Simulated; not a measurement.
# K2CsAlF6, PBE: a self-consistent calculation at fixed positions

Program: an electronic-structure code (development build), plane waves with its own PAW datasets. The cell is a known structure type with other elements put in, at an estimated volume. It was generated, and needn't be a real material.

## Input

Lengths are in Å, energies in eV and positions fractional. Keys for the starting density, mixing and convergence are left out.

```yaml
crystal:
  lattice:
    - [0.0, 4.234712, 4.234712]
    - [4.234712, 0.0, 4.234712]
    - [4.234712, 4.234712, 0.0]
  atoms:
    - { symbol: K, position: [0.25, 0.25, 0.25] }
    - { symbol: K, position: [0.75, 0.75, 0.75] }
    - { symbol: Cs, position: [0.5, 0.5, 0.5] }
    - { symbol: Al, position: [0.0, 0.0, 0.0] }
    - { symbol: F, position: [0.7775, 0.2225, 0.2225] }
    - { symbol: F, position: [0.2225, 0.7775, 0.2225] }
    - { symbol: F, position: [0.2225, 0.7775, 0.7775] }
    - { symbol: F, position: [0.7775, 0.2225, 0.7775] }
    - { symbol: F, position: [0.2225, 0.2225, 0.7775] }
    - { symbol: F, position: [0.7775, 0.7775, 0.2225] }
kpoints:
  mp_grid: { grid: [4, 4, 4], shift: [0.0, 0.0, 0.0] }
magnetization:
  spin_polarized: false
scf:
  occupations: { method: gaussian, width: 0.1793 }
  lower_state_search: "off"
hamiltonian:
  pseudopotentials: { kind: paw }
  xc: pbe
total_charge: -2
basis:
  ecutwfc: 420
```

## Result

- Free energy: -14122.5621 eV per cell, -1412.2562 eV per atom (its zero depends on the PAW datasets)
- Energy extrapolated to zero smearing: -14122.5479 eV per cell
- Valence electrons: 74
- k-points at the start of the run: 8
- Spin: not polarised

Electrons near each atom are the smooth valence density's integral over a sphere (radii in Å: K 1.40, Cs 1.40, Al 1.40, F 0.96). The spheres may overlap, only waves up to 11 Å⁻¹ are summed, and the values aren't ionic charges.

| Atom | Electrons |
|---|---|
| K 1 | 7.95 |
| K 2 | 7.95 |
| Cs 3 | 7.15 |
| Al 4 | 3.81 |
| F 5 | 6.79 |
| F 6 | 6.79 |
| F 7 | 6.79 |
| F 8 | 6.79 |
| F 9 | 6.79 |
| F 10 | 6.79 |

Long-wave Fourier components of the smooth valence density, as its integral over the cell times exp(-iG·r), in electrons:

| h k l | d, Å | Re | Im |
|---|---|---|---|
| 0 0 1 | 4.890 | 2.25 | 0.00 |
| 0 1 0 | 4.890 | 2.25 | 0.00 |
| 1 0 0 | 4.890 | 2.25 | 0.00 |
| 1 1 1 | 4.890 | 2.25 | 0.00 |
| 0 1 1 | 4.235 | 6.60 | 0.00 |
| 1 0 1 | 4.235 | 6.60 | 0.00 |
| 1 1 0 | 4.235 | 6.60 | 0.00 |
| 1 2 1 | 2.994 | 3.75 | 0.00 |
| 2 1 1 | 2.994 | 3.75 | 0.00 |
| 0 1 -1 | 2.994 | 3.75 | 0.00 |
| 1 0 -1 | 2.994 | 3.75 | 0.00 |
| 1 1 2 | 2.994 | 3.75 | 0.00 |
| 1 -1 0 | 2.994 | 3.75 | 0.00 |
| 0 1 2 | 2.554 | -3.43 | 0.00 |

This state isn't known to be the ground state.
